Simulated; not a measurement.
# Si4Li4Ga4, r2SCAN: a self-consistent calculation at fixed positions

Program: an electronic-structure code (development build), plane waves with its own PAW datasets. The cell is a slab in vacuum. It was generated, and needn't be a real material.

## Input

Lengths are in Å, energies in eV and positions fractional. Keys for the starting density, mixing and convergence are left out.

```yaml
crystal:
  lattice:
    - [4.334343, 0.0, 0.0]
    - [0.067129, -5.960238, 0.0]
    - [0.0, 0.0, 23.60371924]
  atoms:
    - { symbol: Si, position: [0.255372, 0.74801, 0.36316934] }
    - { symbol: Si, position: [0.754069, 0.248604, 0.4535987] }
    - { symbol: Si, position: [0.276935, 0.737917, 0.54732262] }
    - { symbol: Si, position: [0.774452, 0.23299, 0.63702103] }
    - { symbol: Li, position: [0.259147, 0.247292, 0.36327873] }
    - { symbol: Li, position: [0.753051, 0.758349, 0.45317675] }
    - { symbol: Li, position: [0.272144, 0.230361, 0.54455939] }
    - { symbol: Li, position: [0.777338, 0.731365, 0.63482608] }
    - { symbol: Ga, position: [0.749212, 0.504736, 0.36011274] }
    - { symbol: Ga, position: [0.273808, 0.985673, 0.45333871] }
    - { symbol: Ga, position: [0.778876, 0.482495, 0.54550485] }
    - { symbol: Ga, position: [0.274241, 0.975894, 0.63988726] }
kpoints:
  mp_grid: { grid: [4, 3, 1], shift: [0.5, 0.5, 0.0] }
magnetization:
  spin_polarized: false
scf:
  occupations: { method: fermi_dirac }
  lower_state_search: "off"
hamiltonian:
  pseudopotentials: { kind: paw }
  xc: r2scan
efield:
  axis: 3
  dipole_correction: true
basis:
  ecutwfc: 500
```

## Result

- Free energy: -18536.2010 eV per cell, -1544.6834 eV per atom (its zero depends on the PAW datasets)
- Energy extrapolated to zero smearing: -18536.1310 eV per cell
- Valence electrons: 80
- k-points at the start of the run: 6
- Spin: not polarised

Electrons near each atom are the smooth valence density's integral over a sphere (radii in Å: Si 1.40, Li 1.40, Ga 1.40). The spheres may overlap, only waves up to 11 Å⁻¹ are summed, and the values aren't ionic charges.

| Atom | Electrons |
|---|---|
| Si 1 | 3.05 |
| Si 2 | 3.10 |
| Si 3 | 3.11 |
| Si 4 | 2.98 |
| Li 5 | 2.59 |
| Li 6 | 2.74 |
| Li 7 | 2.73 |
| Li 8 | 2.64 |
| Ga 9 | 11.95 |
| Ga 10 | 12.11 |
| Ga 11 | 12.12 |
| Ga 12 | 11.95 |

Long-wave Fourier components of the smooth valence density, as its integral over the cell times exp(-iG·r), in electrons:

| h k l | d, Å | Re | Im |
|---|---|---|---|
| 0 0 1 | 23.604 | -63.4 | -0.13 |
| 0 0 2 | 11.802 | 25.5 | 0.18 |
| 0 0 3 | 7.868 | 7.97 | -0.14 |
| 0 1 0 | 5.960 | 0.19 | 1.89 |
| 0 0 4 | 5.901 | -18.4 | 0.07 |
| 0 1 1 | 5.779 | -0.09 | 9.94 |
| 0 1 -1 | 5.779 | -0.27 | -12.2 |
| 0 1 2 | 5.320 | -0.03 | -10.3 |
| 0 1 -2 | 5.320 | 0.31 | 9.19 |
| 0 1 3 | 4.751 | 0.67 | -4.15 |
| 0 1 -3 | 4.751 | -0.84 | 8.07 |
| 0 0 5 | 4.721 | 7.12 | -0.01 |
| 1 0 0 | 4.334 | -1.41 | 0.05 |
| 1 0 1 | 4.263 | 7.28 | 0.18 |

This state isn't known to be the ground state.
